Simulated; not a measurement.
# Mn2Rb2Cl2O6, LDA: a self-consistent calculation at fixed positions

Program: an electronic-structure code (development build), plane waves with its own PAW datasets. The cell is a known structure type with other elements put in, then strained and with its atoms displaced. It was generated, and needn't be a real material.

## Input

Lengths are in Å, energies in eV and positions fractional. Keys for the starting density, mixing and convergence are left out.

```yaml
crystal:
  lattice:
    - [7.028573, -0.041707, -0.042141]
    - [-0.023305, 4.018636, 0.022157]
    - [-2.107111, 0.056826, 7.914191]
  atoms:
    - { symbol: Mn, position: [0.347297, 0.231608, 0.31519] }
    - { symbol: Mn, position: [0.628249, 0.690344, 0.697139] }
    - { symbol: Rb, position: [0.11681, 0.235848, 0.744024] }
    - { symbol: Rb, position: [0.827575, 0.770912, 0.232059] }
    - { symbol: Cl, position: [0.772417, 0.227641, 0.937745] }
    - { symbol: Cl, position: [0.192093, 0.682743, 0.09106] }
    - { symbol: O, position: [0.532219, 0.288095, 0.570097] }
    - { symbol: O, position: [0.452134, 0.766509, 0.431091] }
    - { symbol: O, position: [0.153894, 0.260427, 0.381042] }
    - { symbol: O, position: [0.866058, 0.687473, 0.665705] }
    - { symbol: O, position: [0.579908, 0.235181, 0.260635] }
    - { symbol: O, position: [0.424796, 0.753844, 0.760559] }
kpoints:
  mp_grid: { grid: [3, 5, 3], shift: [0.5, 0.5, 0.0] }
magnetization:
  spin_polarized: false
scf:
  occupations: { method: fermi_dirac }
  lower_state_search: "off"
hamiltonian:
  pseudopotentials: { kind: paw }
  xc: lda
basis:
  ecutwfc: 420
```

## Result

- Free energy: -19438.6259 eV per cell, -1619.8855 eV per atom (its zero depends on the PAW datasets)
- Energy extrapolated to zero smearing: -19438.5253 eV per cell
- Valence electrons: 98
- k-points at the start of the run: 23
- Spin: not polarised

Electrons near each atom are the smooth valence density's integral over a sphere (radii in Å: Mn 1.40, Rb 1.40, Cl 1.28, O 0.95). The spheres may overlap, only waves up to 11 Å⁻¹ are summed, and the values aren't ionic charges.

| Atom | Electrons |
|---|---|
| Mn 1 | 15.75 |
| Mn 2 | 15.66 |
| Rb 3 | 7.48 |
| Rb 4 | 7.48 |
| Cl 5 | 6.11 |
| Cl 6 | 6.08 |
| O 7 | 5.37 |
| O 8 | 5.32 |
| O 9 | 5.61 |
| O 10 | 5.51 |
| O 11 | 5.44 |
| O 12 | 5.52 |

Long-wave Fourier components of the smooth valence density, as its integral over the cell times exp(-iG·r), in electrons:

| h k l | d, Å | Re | Im |
|---|---|---|---|
| 0 0 1 | 7.901 | -15.9 | 0.53 |
| 1 0 0 | 6.781 | -19.2 | -0.15 |
| 1 0 -1 | 5.981 | 30.2 | 3.86 |
| 1 0 1 | 4.584 | -1.92 | 4.21 |
| 0 1 0 | 4.018 | -5.39 | -1.38 |
| 0 0 2 | 3.950 | -28.4 | 0.60 |
| 1 0 -2 | 3.887 | -8.40 | 0.69 |
| 0 1 1 | 3.598 | -17.2 | -3.55 |
| 0 1 -1 | 3.566 | 20.6 | 9.36 |
| 1 -1 0 | 3.470 | 17.5 | -1.64 |
| 2 0 -1 | 3.463 | -24.4 | -8.01 |
| 1 1 0 | 3.444 | -15.7 | -3.99 |
| 2 0 0 | 3.390 | -2.01 | -2.02 |
| 1 -1 -1 | 3.360 | -1.07 | 1.00 |

This state isn't known to be the ground state.
